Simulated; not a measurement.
# Bi2Cd2O2Se4, r2SCAN: a self-consistent calculation at fixed positions

Program: an electronic-structure code (development build), plane waves with its own PAW datasets. The cell is a known structure type with other elements put in, at an estimated volume. It was generated, and needn't be a real material.

## Input

Lengths are in Å, energies in eV and positions fractional. Keys for the starting density, mixing and convergence are left out.

```yaml
crystal:
  lattice:
    - [0.0, 3.873012, 0.0]
    - [6.309813, -1.936506, 0.0]
    - [0.144637, 0.0, -9.416261]
  atoms:
    - { symbol: Bi, position: [0.28679, 0.57358, 0.31286] }
    - { symbol: Bi, position: [0.71321, 0.42642, 0.68714] }
    - { symbol: Cd, position: [0.0, 0.0, 0.5] }
    - { symbol: Cd, position: [0.0, 0.0, 0.0] }
    - { symbol: O, position: [0.36088, 0.72176, 0.9234] }
    - { symbol: O, position: [0.63912, 0.27824, 0.0766] }
    - { symbol: Se, position: [0.92128, 0.84256, 0.25835] }
    - { symbol: Se, position: [0.07872, 0.15744, 0.74165] }
    - { symbol: Se, position: [0.35803, 0.71606, 0.55798] }
    - { symbol: Se, position: [0.64197, 0.28394, 0.44202] }
kpoints:
  mp_grid: { grid: [5, 3, 2], shift: [0.5, 0.5, 0.5] }
magnetization:
  spin_polarized: false
scf:
  occupations: { method: fermi_dirac }
  lower_state_search: "off"
hamiltonian:
  pseudopotentials: { kind: paw }
  xc: r2scan
total_charge: -1
basis:
  ecutwfc: 500
```

## Result

- Free energy: -64392.2711 eV per cell, -6439.2271 eV per atom (its zero depends on the PAW datasets)
- Energy extrapolated to zero smearing: -64392.1568 eV per cell
- Valence electrons: 147
- k-points at the start of the run: 15
- Spin: not polarised

Electrons near each atom are the smooth valence density's integral over a sphere (radii in Å: Bi 1.40, Cd 1.40, O 0.95, Se 1.40). The spheres may overlap, only waves up to 11 Å⁻¹ are summed, and the values aren't ionic charges.

| Atom | Electrons |
|---|---|
| Bi 1 | 12.93 |
| Bi 2 | 12.93 |
| Cd 3 | 19.02 |
| Cd 4 | 18.53 |
| O 5 | 5.34 |
| O 6 | 5.34 |
| Se 7 | 15.34 |
| Se 8 | 15.34 |
| Se 9 | 15.36 |
| Se 10 | 15.36 |

Long-wave Fourier components of the smooth valence density, as its integral over the cell times exp(-iG·r), in electrons:

| h k l | d, Å | Re | Im |
|---|---|---|---|
| 0 0 1 | 9.416 | -30.1 | 0.00 |
| 0 1 0 | 6.309 | 21.1 | 0.00 |
| 0 1 1 | 5.279 | 28.8 | 0.00 |
| 0 1 -1 | 5.205 | -7.01 | 0.00 |
| 0 0 2 | 4.708 | 17.5 | 0.00 |
| 0 1 2 | 3.801 | 23.7 | 0.00 |
| 0 1 -2 | 3.746 | 24.5 | 0.00 |
| 1 0 0 | 3.703 | 25.6 | 0.00 |
| 1 -1 0 | 3.703 | 25.6 | 0.00 |
| 1 0 1 | 3.451 | 14.0 | 0.00 |
| 1 -1 -1 | 3.451 | 14.0 | 0.00 |
| 1 0 -1 | 3.440 | 3.56 | 0.00 |
| 1 -1 1 | 3.440 | 3.56 | 0.00 |
| 0 2 0 | 3.155 | -0.47 | 0.00 |

This state isn't known to be the ground state.
